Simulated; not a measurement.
# As2Li2O6, r2SCAN: a self-consistent calculation at fixed positions

Program: an electronic-structure code (development build), plane waves with its own PAW datasets. The cell is strained, with displaced atoms. It was generated, and needn't be a real material.

## Input

Lengths are in Å, energies in eV and positions fractional. Keys for the starting density, mixing and convergence are left out.

```yaml
crystal:
  lattice:
    - [2.497598, 4.215963, 0.034237]
    - [-2.471718, 4.201021, 0.047015]
    - [-0.021215, -2.759447, 4.772677]
  atoms:
    - { symbol: As, position: [0.365262, 0.313291, 0.012011] }
    - { symbol: As, position: [0.696719, 0.671257, 0.028849] }
    - { symbol: Li, position: [0.10917, 0.109197, 0.390391] }
    - { symbol: Li, position: [0.883794, 0.843303, 0.594625] }
    - { symbol: O, position: [0.329146, 0.544961, 0.753774] }
    - { symbol: O, position: [0.943656, 0.28451, 0.776697] }
    - { symbol: O, position: [0.51748, 0.92405, 0.78757] }
    - { symbol: O, position: [0.727309, 0.45296, 0.228725] }
    - { symbol: O, position: [0.074284, 0.699925, 0.202082] }
    - { symbol: O, position: [0.491514, 0.04186, 0.221404] }
kpoints:
  mp_grid: { grid: [5, 5, 4], shift: [0.0, 0.5, 0.0] }
magnetization:
  spin_polarized: false
scf:
  occupations: { method: fermi_dirac, width: 0.0544 }
  lower_state_search: "off"
hamiltonian:
  pseudopotentials: { kind: paw }
  xc: r2scan
basis:
  ecutwfc: 500
```

## Result

- Free energy: -13550.3063 eV per cell, -1355.0306 eV per atom (its zero depends on the PAW datasets)
- Energy extrapolated to zero smearing: -13550.3063 eV per cell
- Valence electrons: 72
- k-points at the start of the run: 51
- Spin: not polarised

Electrons near each atom are the smooth valence density's integral over a sphere (radii in Å: As 1.40, Li 1.40, O 0.95). The spheres may overlap, only waves up to 11 Å⁻¹ are summed, and the values aren't ionic charges.

| Atom | Electrons |
|---|---|
| As 1 | 15.52 |
| As 2 | 16.59 |
| Li 3 | 3.24 |
| Li 4 | 3.01 |
| O 5 | 5.65 |
| O 6 | 5.70 |
| O 7 | 5.86 |
| O 8 | 5.84 |
| O 9 | 5.87 |
| O 10 | 5.91 |

Long-wave Fourier components of the smooth valence density, as the integral over the cell of the density times exp(-iG·r), in electrons:

| h k l | d, Å | Re | Im |
|---|---|---|---|
| 0 0 1 | 4.799 | 26.0 | -2.91 |
| 1 0 0 | 4.118 | -12.1 | 2.61 |
| 0 1 0 | 4.108 | -10.1 | 0.76 |
| 1 1 -1 | 4.018 | -15.0 | -1.33 |
| 1 0 -1 | 3.677 | -17.5 | 2.30 |
| 1 1 0 | 3.664 | -14.4 | 0.05 |
| 0 1 -1 | 3.648 | -13.1 | -1.00 |
| 0 1 1 | 2.771 | -7.45 | 0.46 |
| 1 0 1 | 2.765 | -7.69 | 1.59 |
| 1 1 -2 | 2.709 | -13.8 | 1.32 |
| 1 -1 0 | 2.485 | 8.27 | -3.20 |
| 2 1 -1 | 2.449 | 12.2 | 0.15 |
| 1 2 -1 | 2.436 | 8.31 | 1.25 |
| 0 0 2 | 2.400 | -3.74 | -5.39 |

This state isn't known to be the ground state.
